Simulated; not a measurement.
# Bi2Se3, a composed functional: a self-consistent calculation at fixed positions

Program: an electronic-structure code (development build), plane waves with its own PAW datasets. The cell matches entry 9011965 of the Crystallography Open Database, at 0.985 times its volume per atom.

## Input

Lengths are in Å, energies in eV and positions fractional. Keys for the starting density, mixing and convergence are left out.

```yaml
crystal:
  lattice:
    - [2.061334, 3.570332, 0.0]
    - [-2.061334, 3.570332, 0.0]
    - [0.0, -2.380222, 9.498487]
  atoms:
    - { symbol: Bi, position: [0.4008, 0.4008, 0.2024] }
    - { symbol: Bi, position: [0.5992, 0.5992, 0.7976] }
    - { symbol: Se, position: [0.0, 0.0, 0.0] }
    - { symbol: Se, position: [0.2117, 0.2117, 0.6351] }
    - { symbol: Se, position: [0.7883, 0.7883, 0.3649] }
kpoints:
  mp_grid: { grid: [5, 5, 2], shift: [0.0, 0.0, 0.0] }
magnetization:
  spin_polarized: false
scf:
  occupations: { method: cold, width: 0.0601 }
  lower_state_search: "off"
hamiltonian:
  pseudopotentials: { kind: paw }
  xc: { exchange: { slater: 0.53, rpbe: 0.47 }, correlation: pbe }
basis:
  ecutwfc: 420
```

## Result

- Free energy: -40594.6061 eV per cell, -8118.9212 eV per atom (its zero depends on the PAW datasets)
- Energy extrapolated to zero smearing: -40594.6060 eV per cell
- Valence electrons: 78
- k-points at the start of the run: 18
- Spin: not polarised

Electrons near each atom are the smooth valence density's integral over a sphere (radii in Å: Bi 1.40, Se 1.40). The spheres may overlap, only waves up to 11 Å⁻¹ are summed, and the values aren't ionic charges.

| Atom | Electrons |
|---|---|
| Bi 1 | 12.68 |
| Bi 2 | 12.68 |
| Se 3 | 14.95 |
| Se 4 | 14.90 |
| Se 5 | 14.90 |

Long-wave Fourier components of the smooth valence density, as its integral over the cell times exp(-iG·r), in electrons:

| h k l | d, Å | Re | Im |
|---|---|---|---|
| 0 0 1 | 9.498 | 3.23 | 0.00 |
| 0 0 2 | 4.749 | -8.26 | 0.00 |
| 1 0 0 | 3.543 | 2.81 | 0.00 |
| 1 1 -1 | 3.543 | 2.81 | 0.00 |
| 0 1 0 | 3.543 | 2.81 | 0.00 |
| 1 0 -1 | 3.463 | -3.45 | 0.00 |
| 1 1 0 | 3.463 | -3.44 | 0.00 |
| 0 1 -1 | 3.463 | -3.45 | 0.00 |
| 1 0 1 | 3.192 | 10.9 | 0.00 |
| 1 1 -2 | 3.192 | 10.9 | 0.00 |
| 0 1 1 | 3.192 | 10.9 | 0.00 |
| 0 0 3 | 3.166 | 16.9 | 0.00 |
| 1 0 -2 | 3.026 | 47.1 | 0.00 |
| 1 1 1 | 3.026 | 47.1 | 0.00 |

This state isn't known to be the ground state.
